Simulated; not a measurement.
# Sb2, PBE: a self-consistent calculation at fixed positions

Program: an electronic-structure code (development build), plane waves with its own PAW datasets. The cell matches entry 7245303 of the Crystallography Open Database, at 1.036 times its volume per atom.

## Input

Lengths are in Å, energies in eV and positions fractional. Keys for the starting density, mixing and convergence are left out.

```yaml
crystal:
  lattice:
    - [2.16768952, 1.25151429, 3.81517605]
    - [-2.16768952, 1.25151429, 3.81517605]
    - [0.0, -2.50302858, 3.81517605]
  atoms:
    - { symbol: Sb, position: [0.76619, 0.76619, 0.76619] }
    - { symbol: Sb, position: [0.23381, 0.23381, 0.23381] }
kpoints:
  mp_grid: { grid: [5, 5, 5], shift: [0.0, 0.0, 0.0] }
magnetization:
  spin_polarized: false
scf:
  occupations: { method: fermi_dirac, width: 0.0982 }
hamiltonian:
  pseudopotentials: { kind: paw }
  xc: pbe
basis:
  ecutwfc: 420
```

## Result

- Free energy: -12969.0133 eV per cell, -6484.5066 eV per atom (its zero depends on the PAW datasets)
- Energy extrapolated to zero smearing: -12969.0066 eV per cell
- Valence electrons: 30
- k-points at the start of the run: 19
- Spin: not polarised

Electrons near each atom are the smooth valence density's integral over a sphere (radii in Å: Sb 1.40). The spheres may overlap, only waves up to 11 Å⁻¹ are summed, and the values aren't ionic charges.

| Atom | Electrons |
|---|---|
| Sb 1 | 13.02 |
| Sb 2 | 13.02 |

Long-wave Fourier components of the smooth valence density, as its integral over the cell times exp(-iG·r), in electrons:

| h k l | d, Å | Re | Im |
|---|---|---|---|
| 1 1 1 | 3.815 | -6.31 | 0.00 |
| 0 0 1 | 3.567 | 2.05 | 0.00 |
| 0 1 0 | 3.567 | 2.05 | 0.00 |
| 1 0 0 | 3.567 | 2.05 | 0.00 |
| 0 1 1 | 3.139 | -18.0 | 0.00 |
| 1 0 1 | 3.139 | -18.0 | 0.00 |
| 1 1 0 | 3.139 | -18.0 | 0.00 |
| 1 1 2 | 2.276 | 12.4 | 0.00 |
| 2 1 1 | 2.276 | 12.4 | 0.00 |
| 1 2 1 | 2.276 | 12.4 | 0.00 |
| 0 1 -1 | 2.168 | 12.9 | 0.00 |
| 1 0 -1 | 2.168 | 12.9 | 0.00 |
| 1 -1 0 | 2.168 | 12.9 | 0.00 |
| 1 2 2 | 1.954 | 5.53 | 0.00 |

This state isn't known to be the ground state.
